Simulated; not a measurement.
# Nb2MnBa3O8, LDA: a self-consistent calculation at fixed positions

Program: an electronic-structure code (development build), plane waves with its own PAW datasets. The cell is a crystal's, with a point defect. It was generated, and needn't be a real material.

## Input

Lengths are in Å, energies in eV and positions fractional. Keys for the starting density, mixing and convergence are left out.

```yaml
crystal:
  lattice:
    - [2.879965, 5.03416, 0.198102]
    - [-2.906348, 5.049398, 0.054202]
    - [0.176857, 0.179029, 7.496754]
  atoms:
    - { symbol: Nb, position: [0.312218, 0.336765, 0.204839] }
    - { symbol: Nb, position: [0.672592, 0.636465, 0.823962] }
    - { symbol: Mn, position: [0.005557, 0.016679, 0.499375] }
    - { symbol: Ba, position: [0.98055, 0.018655, 0.010882] }
    - { symbol: Ba, position: [0.312549, 0.343231, 0.666466] }
    - { symbol: Ba, position: [0.644061, 0.695007, 0.326515] }
    - { symbol: O, position: [0.505191, 0.488101, 0.000163] }
    - { symbol: O, position: [0.005139, 0.488755, 0.997401] }
    - { symbol: O, position: [0.486411, 0.992317, 0.976188] }
    - { symbol: O, position: [0.174327, 0.173851, 0.323783] }
    - { symbol: O, position: [0.625324, 0.179633, 0.326755] }
    - { symbol: O, position: [0.344844, 0.786902, 0.657627] }
    - { symbol: O, position: [0.837619, 0.812231, 0.666318] }
    - { symbol: O, position: [0.803903, 0.347173, 0.66948] }
kpoints:
  mp_grid: { grid: [4, 4, 3], shift: [0.5, 0.0, 0.0] }
magnetization:
  spin_polarized: false
scf:
  occupations: { method: fermi_dirac, width: 0.0161 }
  lower_state_search: "off"
hamiltonian:
  pseudopotentials: { kind: paw }
  xc: lda
basis:
  ecutwfc: 420
```

## Result

- Free energy: -34519.2104 eV per cell, -2465.6579 eV per atom (its zero depends on the PAW datasets)
- Energy extrapolated to zero smearing: -34519.2014 eV per cell
- Valence electrons: 119
- k-points at the start of the run: 24
- Spin: not polarised

Electrons near each atom are the smooth valence density's integral over a sphere (radii in Å: Nb 1.40, Mn 1.40, Ba 1.40, O 0.95). The spheres may overlap, only waves up to 11 Å⁻¹ are summed, and the values aren't ionic charges.

| Atom | Electrons |
|---|---|
| Nb 1 | 12.15 |
| Nb 2 | 11.87 |
| Mn 3 | 14.33 |
| Ba 4 | 7.36 |
| Ba 5 | 7.38 |
| Ba 6 | 7.38 |
| O 7 | 5.65 |
| O 8 | 5.60 |
| O 9 | 5.58 |
| O 10 | 5.82 |
| O 11 | 5.67 |
| O 12 | 5.58 |
| O 13 | 5.59 |
| O 14 | 5.70 |

Long-wave Fourier components of the smooth valence density, as its integral over the cell times exp(-iG·r), in electrons:

| h k l | d, Å | Re | Im |
|---|---|---|---|
| 0 0 1 | 7.483 | -2.19 | 4.12 |
| 1 1 0 | 5.037 | -0.33 | -7.06 |
| 0 1 0 | 5.029 | 1.53 | -6.62 |
| 1 0 0 | 4.999 | -0.76 | 2.80 |
| 1 0 1 | 4.291 | -24.0 | 2.77 |
| 1 1 1 | 4.277 | -2.94 | 5.73 |
| 0 1 -1 | 4.209 | 2.06 | 7.31 |
| 0 1 1 | 4.140 | -33.3 | -3.52 |
| 1 1 -1 | 4.087 | -23.1 | -3.96 |
| 1 0 -1 | 4.035 | -0.23 | -1.60 |
| 0 0 2 | 3.742 | 1.35 | -2.18 |
| 1 0 2 | 3.096 | 6.34 | -5.91 |
| 1 1 2 | 3.077 | 25.6 | -6.50 |
| 0 1 -2 | 3.028 | 15.5 | -0.54 |

This state isn't known to be the ground state.
